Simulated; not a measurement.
# K2Nb2VSe7Ag4, r2SCAN: a self-consistent calculation at fixed positions

Program: an electronic-structure code (development build), plane waves with its own PAW datasets. The cell is a crystal's, with a point defect. It was generated, and needn't be a real material.

## Input

Lengths are in Å, energies in eV and positions fractional. Keys for the starting density, mixing and convergence are left out.

```yaml
crystal:
  lattice:
    - [-7.542566, -0.085441, 0.027919]
    - [-0.020533, 0.044642, 5.702738]
    - [0.094717, 9.520243, 2.925952]
  atoms:
    - { symbol: K, position: [0.752213, 0.460164, 0.366483] }
    - { symbol: K, position: [0.247176, 0.819607, 0.631489] }
    - { symbol: Nb, position: [0.753347, 0.992443, 0.784444] }
    - { symbol: Nb, position: [0.252471, 0.789545, 0.222603] }
    - { symbol: V, position: [0.751039, 0.650612, 0.998145] }
    - { symbol: Se, position: [0.256096, 0.633703, 0.010382] }
    - { symbol: Ag, position: [0.742815, 0.480102, 0.782456] }
    - { symbol: Ag, position: [0.248169, 0.266997, 0.211864] }
    - { symbol: Se, position: [0.002988, 0.261486, 0.78127] }
    - { symbol: Se, position: [0.99711, 0.024235, 0.217039] }
    - { symbol: Se, position: [0.49558, 0.246137, 0.782156] }
    - { symbol: Se, position: [0.501779, 0.019029, 0.219508] }
    - { symbol: Ag, position: [0.999989, 0.905049, 0.003695] }
    - { symbol: Ag, position: [0.500628, 0.923517, 0.996374] }
    - { symbol: Se, position: [0.742976, 0.864854, 0.570913] }
    - { symbol: Se, position: [0.257337, 0.439459, 0.428271] }
kpoints:
  mp_grid: { grid: [3, 4, 2], shift: [0.5, 0.0, 0.5] }
magnetization:
  spin_polarized: false
scf:
  occupations: { method: fermi_dirac }
  lower_state_search: "off"
hamiltonian:
  pseudopotentials: { kind: paw }
  xc: r2scan
basis:
  ecutwfc: 500
```

## Result

- Free energy: -83894.7686 eV per cell, -5243.4230 eV per atom (its zero depends on the PAW datasets)
- Energy extrapolated to zero smearing: -83894.6720 eV per cell
- Valence electrons: 245
- k-points at the start of the run: 12
- Spin: not polarised

Electrons near each atom are the smooth valence density's integral over a sphere (radii in Å: K 1.40, Nb 1.40, V 1.40, Se 1.40, Ag 1.40). The spheres may overlap, only waves up to 11 Å⁻¹ are summed, and the values aren't ionic charges.

| Atom | Electrons |
|---|---|
| K 1 | 7.82 |
| K 2 | 7.81 |
| Nb 3 | 11.69 |
| Nb 4 | 11.79 |
| V 5 | 12.25 |
| Se 6 | 15.29 |
| Ag 7 | 18.56 |
| Ag 8 | 18.53 |
| Se 9 | 15.32 |
| Se 10 | 15.41 |
| Se 11 | 15.43 |
| Se 12 | 15.43 |
| Ag 13 | 18.54 |
| Ag 14 | 18.54 |
| Se 15 | 15.15 |
| Se 16 | 15.13 |

Long-wave Fourier components of the smooth valence density, as its integral over the cell times exp(-iG·r), in electrons:

| h k l | d, Å | Re | Im |
|---|---|---|---|
| 0 0 1 | 9.495 | 49.7 | -0.77 |
| 1 0 0 | 7.541 | -2.11 | -3.13 |
| 1 0 -1 | 5.971 | 56.3 | -1.85 |
| 1 0 1 | 5.842 | -54.8 | -4.22 |
| 0 1 1 | 5.485 | 29.9 | 2.43 |
| 0 1 0 | 5.438 | 26.9 | 6.66 |
| 0 0 2 | 4.748 | -25.0 | -1.44 |
| 1 1 0 | 4.439 | -12.6 | 9.24 |
| 1 1 1 | 4.438 | 12.0 | -3.82 |
| 1 -1 -1 | 4.434 | -13.8 | -4.03 |
| 1 -1 0 | 4.382 | 10.6 | 8.27 |
| 0 1 2 | 4.270 | 17.0 | 33.5 |
| 0 1 -1 | 4.204 | 14.7 | 34.3 |
| 1 0 -2 | 4.059 | 13.0 | -0.47 |

This state isn't known to be the ground state.
